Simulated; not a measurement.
# FeBr2, a composed functional: a self-consistent calculation at fixed positions

Program: an electronic-structure code (development build), plane waves with its own PAW datasets. The cell is strained, with displaced atoms. It was generated, and needn't be a real material.

## Input

Lengths are in Å, energies in eV and positions fractional. Keys for the starting density, mixing and convergence are left out.

```yaml
crystal:
  lattice:
    - [3.79084, 0.042506, 0.095679]
    - [-1.858609, 3.319244, -0.048472]
    - [0.15785, -0.001205, 6.054179]
  atoms:
    - { symbol: Fe, position: [0.979753, 0.922466, 0.010689] }
    - { symbol: Br, position: [0.297777, 0.627779, 0.263859] }
    - { symbol: Br, position: [0.658436, 0.275472, 0.773441] }
kpoints:
  mp_grid: { grid: [3, 3, 2], shift: [0, 0, 0] }
magnetization:
  spin_polarized: false
scf:
  occupations: { method: cold, width: 0.0152 }
hamiltonian:
  pseudopotentials: { kind: paw }
  xc:
    exchange: pbe
    correlation: pbe
    exx: { coeff: 0.119, omega: 0.162 }
basis:
  ecutwfc: 420
```

## Result

The hybrid ran on the mesh above. Its free energy and density were then corrected to a 5×5×3 mesh, by adding the change that a PBE run showed between the two meshes.

- Free energy: -10048.0095 eV per cell, -3349.3365 eV per atom (its zero depends on the PAW datasets)
- Valence electrons: 30
- k-points at the start of the run: 10
- Spin: not polarised

Electrons near each atom are the smooth valence density's integral over a sphere (radii in Å: Fe 1.40, Br 1.40). The spheres may overlap, only waves up to 11 Å⁻¹ are summed, and the values aren't ionic charges.

| Atom | Electrons |
|---|---|
| Fe 1 | 15.14 |
| Br 2 | 6.04 |
| Br 3 | 6.05 |

Long-wave Fourier components of the smooth valence density, as the integral over the cell of the density times exp(-iG·r), in electrons:

| h k l | d, Å | Re | Im |
|---|---|---|---|
| 0 0 1 | 6.048 | 14.8 | -1.03 |
| 0 1 0 | 3.340 | 7.73 | 4.73 |
| 1 0 0 | 3.326 | 9.07 | 1.13 |
| 1 -1 0 | 3.263 | 7.12 | -3.53 |
| 0 0 2 | 3.024 | 5.79 | -0.19 |
| 1 0 1 | 2.971 | 6.17 | 0.58 |
| 1 -1 1 | 2.927 | 14.1 | -5.79 |
| 0 1 -1 | 2.925 | 5.03 | 3.92 |
| 0 1 1 | 2.922 | 14.8 | 5.46 |
| 1 0 -1 | 2.861 | 15.3 | 3.28 |
| 1 -1 -1 | 2.819 | 6.47 | -3.01 |
| 1 0 2 | 2.289 | 10.5 | -0.15 |
| 1 -1 2 | 2.269 | 9.90 | -5.16 |
| 0 1 -2 | 2.243 | 8.43 | 5.95 |

This state isn't known to be the ground state. Spin polarisation was switched off, and a magnetic state may lie much lower.
